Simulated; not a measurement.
# AsH3, LC-ωPBE: a self-consistent calculation at fixed positions

Program: an electronic-structure code (development build), plane waves with its own PAW datasets. The system is an isolated atom, molecule or cluster in a periodic box.

## Input

Lengths are in Å, energies in eV and positions fractional. Keys for the starting density, mixing and convergence are left out.

```yaml
crystal:
  lattice:
    - [9.484631, 0.0, 0.0]
    - [0.0, 10.195797, 0.0]
    - [0.0, 0.0, 10.453559]
  atoms:
    - { symbol: As, position: [0.439658658, 0.512757062, 0.495805466] }
    - { symbol: H, position: [0.526311348, 0.4385267, 0.398907254] }
    - { symbol: H, position: [0.560341342, 0.591007924, 0.555157055] }
    - { symbol: H, position: [0.439989873, 0.408992076, 0.601092746] }
kpoints:
  mp_grid: { grid: [1, 1, 1], shift: [0, 0, 0] }
magnetization:
  spin_polarized: false
scf:
  occupations: { method: fermi_dirac }
hamiltonian:
  pseudopotentials: { kind: paw }
  xc: lc_wpbe
basis:
  ecutwfc: 420
```

## Result

- Free energy: -4904.5897 eV per cell, -1226.1474 eV per atom (its zero depends on the PAW datasets)
- Valence electrons: 18
- k-points at the start of the run: 1
- Spin: not polarised

Electrons near each atom are the smooth valence density's integral over a sphere (radii in Å: As 1.40, H 0.66). The spheres may overlap, only waves up to 11 Å⁻¹ are summed, and the values aren't ionic charges.

| Atom | Electrons |
|---|---|
| As 1 | 14.48 |
| H 2 | 0.70 |
| H 3 | 0.69 |
| H 4 | 0.69 |

Long-wave Fourier components of the smooth valence density, as its integral over the cell times exp(-iG·r), in electrons:

| h k l | d, Å | Re | Im |
|---|---|---|---|
| 0 0 1 | 10.454 | -16.9 | -0.06 |
| 0 1 0 | 10.196 | -16.9 | 0.81 |
| 1 0 0 | 9.485 | -15.9 | -5.16 |
| 0 1 1 | 7.299 | 15.8 | -0.77 |
| 0 1 -1 | 7.299 | 15.9 | -1.07 |
| 1 0 1 | 7.024 | 15.0 | 5.02 |
| 1 0 -1 | 7.024 | 15.0 | 4.88 |
| 1 1 0 | 6.944 | 15.1 | 4.27 |
| 1 -1 0 | 6.944 | 14.8 | 5.62 |
| 1 1 1 | 5.784 | -14.2 | -4.35 |
| 1 1 -1 | 5.784 | -14.3 | -3.62 |
| 1 -1 1 | 5.784 | -13.9 | -5.47 |
| 1 -1 -1 | 5.784 | -13.9 | -5.60 |
| 0 0 2 | 5.227 | 14.1 | 0.14 |

This state isn't known to be the ground state.
